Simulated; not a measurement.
# Er2V2Se8, PBE: a self-consistent calculation at fixed positions

Program: an electronic-structure code (development build), plane waves with its own PAW datasets. The cell is disordered. It was generated, and needn't be a real material.

## Input

Lengths are in Å, energies in eV and positions fractional. Keys for the starting density, mixing and convergence are left out.

```yaml
crystal:
  lattice:
    - [6.866871, -0.207126, -0.269911]
    - [1.045345, 6.826577, -0.382563]
    - [0.192483, -0.557675, 6.610472]
  atoms:
    - { symbol: Er, position: [0.466776, 0.676495, 0.434023] }
    - { symbol: Er, position: [0.930261, 0.522093, 0.172245] }
    - { symbol: V, position: [0.723042, 0.227482, 0.57283] }
    - { symbol: V, position: [0.477164, 0.018923, 0.849414] }
    - { symbol: Se, position: [0.037432, 0.473485, 0.637184] }
    - { symbol: Se, position: [0.393377, 0.441811, 0.816202] }
    - { symbol: Se, position: [0.233531, 0.782819, 0.038666] }
    - { symbol: Se, position: [0.057245, 0.152352, 0.84141] }
    - { symbol: Se, position: [0.881349, 0.818964, 0.837932] }
    - { symbol: Se, position: [0.781665, 0.106917, 0.1431] }
    - { symbol: Se, position: [0.298884, 0.263349, 0.362775] }
    - { symbol: Se, position: [0.030274, 0.890697, 0.479402] }
kpoints:
  mp_grid: { grid: [3, 3, 3], shift: [0.0, 0.5, 0.0] }
magnetization:
  spin_polarized: false
scf:
  occupations: { method: fermi_dirac }
  lower_state_search: "off"
hamiltonian:
  pseudopotentials: { kind: paw }
  xc: pbe
basis:
  ecutwfc: 420
```

## Result

- Free energy: -73748.4155 eV per cell, -6145.7013 eV per atom (its zero depends on the PAW datasets)
- Energy extrapolated to zero smearing: -73747.6428 eV per cell
- Valence electrons: 198
- k-points at the start of the run: 14
- Spin: not polarised

Electrons near each atom are the smooth valence density's integral over a sphere (radii in Å: Er 1.40, V 1.40, Se 1.40). The spheres may overlap, only waves up to 11 Å⁻¹ are summed, and the values aren't ionic charges.

| Atom | Electrons |
|---|---|
| Er 1 | 19.87 |
| Er 2 | 19.90 |
| V 3 | 11.56 |
| V 4 | 11.55 |
| Se 5 | 14.89 |
| Se 6 | 14.83 |
| Se 7 | 14.90 |
| Se 8 | 14.89 |
| Se 9 | 14.92 |
| Se 10 | 14.87 |
| Se 11 | 14.79 |
| Se 12 | 14.85 |

Long-wave Fourier components of the smooth valence density, as its integral over the cell times exp(-iG·r), in electrons:

| h k l | d, Å | Re | Im |
|---|---|---|---|
| 1 0 0 | 6.822 | 26.6 | -10.7 |
| 0 1 0 | 6.802 | -4.10 | 0.94 |
| 0 0 1 | 6.577 | -1.17 | 10.3 |
| 1 1 0 | 5.145 | 9.54 | 15.1 |
| 0 1 -1 | 5.080 | 7.54 | -5.81 |
| 1 0 1 | 4.756 | 16.0 | 5.29 |
| 1 0 -1 | 4.714 | 6.05 | 2.26 |
| 1 -1 0 | 4.545 | -4.43 | 10.7 |
| 0 1 1 | 4.441 | 20.2 | 10.9 |
| 1 1 -1 | 4.252 | 4.95 | 6.56 |
| 1 -1 1 | 3.918 | -18.2 | 10.6 |
| 1 1 1 | 3.879 | -16.5 | 3.80 |
| 1 -1 -1 | 3.583 | -9.95 | -21.7 |
| 2 0 0 | 3.411 | 26.4 | 32.6 |

This state isn't known to be the ground state.
